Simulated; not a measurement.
# F4, PBE: a self-consistent calculation at fixed positions

Program: an electronic-structure code (development build), plane waves with its own PAW datasets. The cell is a known structure type with other elements put in, then strained and with its atoms displaced. It was generated, and needn't be a real material.

## Input

Lengths are in Å, energies in eV and positions fractional. Keys for the starting density, mixing and convergence are left out.

```yaml
crystal:
  lattice:
    - [2.305525, 1.683713, 0.000566]
    - [2.319883, -1.703631, -0.006546]
    - [0.007756, -0.012797, -5.973826]
  atoms:
    - { symbol: F, position: [0.127656, 0.884192, 0.90531] }
    - { symbol: F, position: [0.325886, 0.627554, 0.388124] }
    - { symbol: F, position: [0.947051, 0.09584, 0.12331] }
    - { symbol: F, position: [0.614441, 0.387252, 0.583781] }
kpoints:
  mp_grid: { grid: [7, 7, 3], shift: [0.5, 0.0, 0.0] }
magnetization:
  spin_polarized: false
scf:
  occupations: { method: fermi_dirac, width: 0.0624 }
  lower_state_search: "off"
hamiltonian:
  pseudopotentials: { kind: paw }
  xc: pbe
basis:
  ecutwfc: 420
```

## Result

- Free energy: -3222.0249 eV per cell, -805.5062 eV per atom (its zero depends on the PAW datasets)
- Energy extrapolated to zero smearing: -3222.0249 eV per cell
- Valence electrons: 28
- k-points at the start of the run: 74
- Spin: not polarised

Electrons near each atom are the smooth valence density's integral over a sphere (radii in Å: F 0.96). The spheres may overlap, only waves up to 11 Å⁻¹ are summed, and the values aren't ionic charges.

| Atom | Electrons |
|---|---|
| F 1 | 6.52 |
| F 2 | 6.53 |
| F 3 | 6.53 |
| F 4 | 6.53 |

Long-wave Fourier components of the smooth valence density, as its integral over the cell times exp(-iG·r), in electrons:

| h k l | d, Å | Re | Im |
|---|---|---|---|
| 0 0 1 | 5.974 | -0.57 | -1.82 |
| 0 0 2 | 2.987 | 5.48 | 0.24 |
| 0 1 0 | 2.744 | 0.55 | 0.82 |
| 1 0 0 | 2.722 | 2.06 | -3.06 |
| 0 1 1 | 2.498 | 11.2 | 0.33 |
| 0 1 -1 | 2.489 | 10.9 | 1.16 |
| 1 0 -1 | 2.478 | 11.6 | 0.45 |
| 1 0 1 | 2.475 | 9.02 | -2.80 |
| 1 1 0 | 2.313 | 17.0 | -0.27 |
| 1 1 1 | 2.159 | -0.14 | -2.84 |
| 1 1 -1 | 2.155 | -0.52 | -0.94 |
| 0 1 2 | 2.026 | -10.4 | -0.44 |
| 0 1 -2 | 2.016 | 8.88 | 0.66 |
| 1 0 -2 | 2.014 | -10.1 | 0.08 |

This state isn't known to be the ground state.
